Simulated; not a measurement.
# S6P2Tl2, PBE: a self-consistent calculation at fixed positions

Program: an electronic-structure code (development build), plane waves with its own PAW datasets. The cell is strained, with displaced atoms. It was generated, and needn't be a real material.

## Input

Lengths are in Å, energies in eV and positions fractional. Keys for the starting density, mixing and convergence are left out.

```yaml
crystal:
  lattice:
    - [-0.023732, 6.785775, -0.034168]
    - [4.000274, -3.428901, 4.481027]
    - [3.964264, 3.401587, -4.470229]
  atoms:
    - { symbol: S, position: [0.478446, 0.305784, 0.277686] }
    - { symbol: S, position: [0.499416, 0.683984, 0.71558] }
    - { symbol: P, position: [0.328107, 0.311022, 0.657916] }
    - { symbol: P, position: [0.630022, 0.644611, 0.34425] }
    - { symbol: Tl, position: [0.0136, 0.715588, 0.722525] }
    - { symbol: Tl, position: [0.986094, 0.250135, 0.272541] }
    - { symbol: S, position: [0.41824, 0.215255, 0.808491] }
    - { symbol: S, position: [0.953687, 0.198809, 0.756953] }
    - { symbol: S, position: [0.536909, 0.768243, 0.216793] }
    - { symbol: S, position: [0.026078, 0.801208, 0.20227] }
kpoints:
  mp_grid: { grid: [4, 3, 3], shift: [0.5, 0.5, 0.5] }
magnetization:
  spin_polarized: false
scf:
  occupations: { method: cold, width: 0.0266 }
  lower_state_search: "off"
hamiltonian:
  pseudopotentials: { kind: paw }
  xc: pbe
basis:
  ecutwfc: 420
```

## Result

- Free energy: -29813.9453 eV per cell, -2981.3945 eV per atom (its zero depends on the PAW datasets)
- Energy extrapolated to zero smearing: -29813.9453 eV per cell
- Valence electrons: 72
- k-points at the start of the run: 18
- Spin: not polarised

Electrons near each atom are the smooth valence density's integral over a sphere (radii in Å: S 1.32, P 1.39, Tl 1.40). The spheres may overlap, only waves up to 11 Å⁻¹ are summed, and the values aren't ionic charges.

| Atom | Electrons |
|---|---|
| S 1 | 5.48 |
| S 2 | 5.35 |
| P 3 | 5.55 |
| P 4 | 5.69 |
| Tl 5 | 11.13 |
| Tl 6 | 11.14 |
| S 7 | 5.63 |
| S 8 | 5.36 |
| S 9 | 5.60 |
| S 10 | 5.31 |

Long-wave Fourier components of the smooth valence density, as the integral over the cell of the density times exp(-iG·r), in electrons:

| h k l | d, Å | Re | Im |
|---|---|---|---|
| 0 1 0 | 5.948 | -4.93 | -0.70 |
| 0 0 1 | 5.932 | -4.94 | -0.12 |
| 1 -1 1 | 5.426 | 8.92 | -3.96 |
| 1 0 0 | 5.374 | 8.16 | -1.77 |
| 1 -1 0 | 5.183 | 9.50 | 0.81 |
| 1 0 1 | 5.147 | 6.77 | 0.89 |
| 0 1 -1 | 4.458 | 9.36 | 1.40 |
| 0 1 1 | 3.982 | -2.91 | -0.97 |
| 1 -2 1 | 3.396 | -2.68 | 0.15 |
| 2 -1 1 | 3.393 | 12.9 | -2.67 |
| 1 -1 2 | 3.380 | -4.52 | -0.81 |
| 1 0 -1 | 3.364 | -4.89 | -1.01 |
| 1 1 0 | 3.360 | 0.14 | -0.68 |
| 1 -2 0 | 3.221 | -11.0 | 3.12 |

This state isn't known to be the ground state.
